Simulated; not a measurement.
# Ge3F9, LDA with spin-orbit coupling: a self-consistent calculation at fixed positions

Program: an electronic-structure code (development build), plane waves with its own PAW datasets. The cell is a known structure type with other elements put in, at an estimated volume. It was generated, and needn't be a real material.

## Input

Lengths are in Å, energies in eV and positions fractional. Keys for the starting density, mixing and convergence are left out.

```yaml
crystal:
  lattice:
    - [3.959253, 6.857623, 0.0]
    - [-3.959253, 6.857623, 0.0]
    - [0.0, 0.0, 4.230509]
  atoms:
    - { symbol: Ge, position: [0.5, 0.5, 0.0] }
    - { symbol: Ge, position: [0.5, 0.0, 0.0] }
    - { symbol: Ge, position: [0.0, 0.5, 0.0] }
    - { symbol: F, position: [0.5, 0.5, 0.5] }
    - { symbol: F, position: [0.5, 0.0, 0.5] }
    - { symbol: F, position: [0.0, 0.5, 0.5] }
    - { symbol: F, position: [0.212, 0.212, 0.0] }
    - { symbol: F, position: [0.788, 0.424, 0.0] }
    - { symbol: F, position: [0.576, 0.212, 0.0] }
    - { symbol: F, position: [0.788, 0.788, 0.0] }
    - { symbol: F, position: [0.212, 0.576, 0.0] }
    - { symbol: F, position: [0.424, 0.788, 0.0] }
kpoints:
  mp_grid: { grid: [3, 3, 4], shift: [0.0, 0.0, 0.5] }
magnetization:
  noncollinear: true
  spin_orbit: true
scf:
  occupations: { method: fermi_dirac }
hamiltonian:
  pseudopotentials: { kind: paw_fr }
  xc: lda
basis:
  ecutwfc: 420
```

## Result

- Free energy: -19789.8627 eV per cell, -1649.1552 eV per atom (its zero depends on the PAW datasets)
- Energy extrapolated to zero smearing: -19789.8293 eV per cell
- Valence electrons: 105
- k-points at the start of the run: 6
- Spin: spinor wavefunctions, with every site's spin moment under 0.01 μB

Electrons near each atom are the smooth valence density's integral over a sphere (radii in Å: Ge 1.40, F 0.96). The spheres may overlap, only waves up to 11 Å⁻¹ are summed, and the values aren't ionic charges.

| Atom | Electrons |
|---|---|
| Ge 1 | 12.79 |
| Ge 2 | 12.79 |
| Ge 3 | 12.79 |
| F 4 | 6.63 |
| F 5 | 6.63 |
| F 6 | 6.63 |
| F 7 | 6.64 |
| F 8 | 6.64 |
| F 9 | 6.64 |
| F 10 | 6.64 |
| F 11 | 6.64 |
| F 12 | 6.64 |

Long-wave Fourier components of the smooth valence density, as its integral over the cell times exp(-iG·r), in electrons:

| h k l | d, Å | Re | Im |
|---|---|---|---|
| 1 0 0 | 6.858 | -24.7 | 0.00 |
| 0 1 0 | 6.858 | -24.7 | 0.00 |
| 1 1 0 | 6.858 | -24.7 | 0.00 |
| 0 0 1 | 4.231 | 51.2 | 0.00 |
| 1 -1 0 | 3.959 | -20.5 | 0.00 |
| 2 1 0 | 3.959 | -20.5 | 0.00 |
| 1 2 0 | 3.959 | -20.5 | 0.00 |
| 0 1 1 | 3.600 | -9.22 | 0.00 |
| 0 1 -1 | 3.600 | -9.22 | 0.00 |
| 1 0 1 | 3.600 | -9.22 | 0.00 |
| 1 0 -1 | 3.600 | -9.22 | 0.00 |
| 1 1 1 | 3.600 | -9.22 | 0.00 |
| 1 1 -1 | 3.600 | -9.22 | 0.00 |
| 2 0 0 | 3.429 | 33.6 | 0.00 |

This state isn't known to be the ground state.
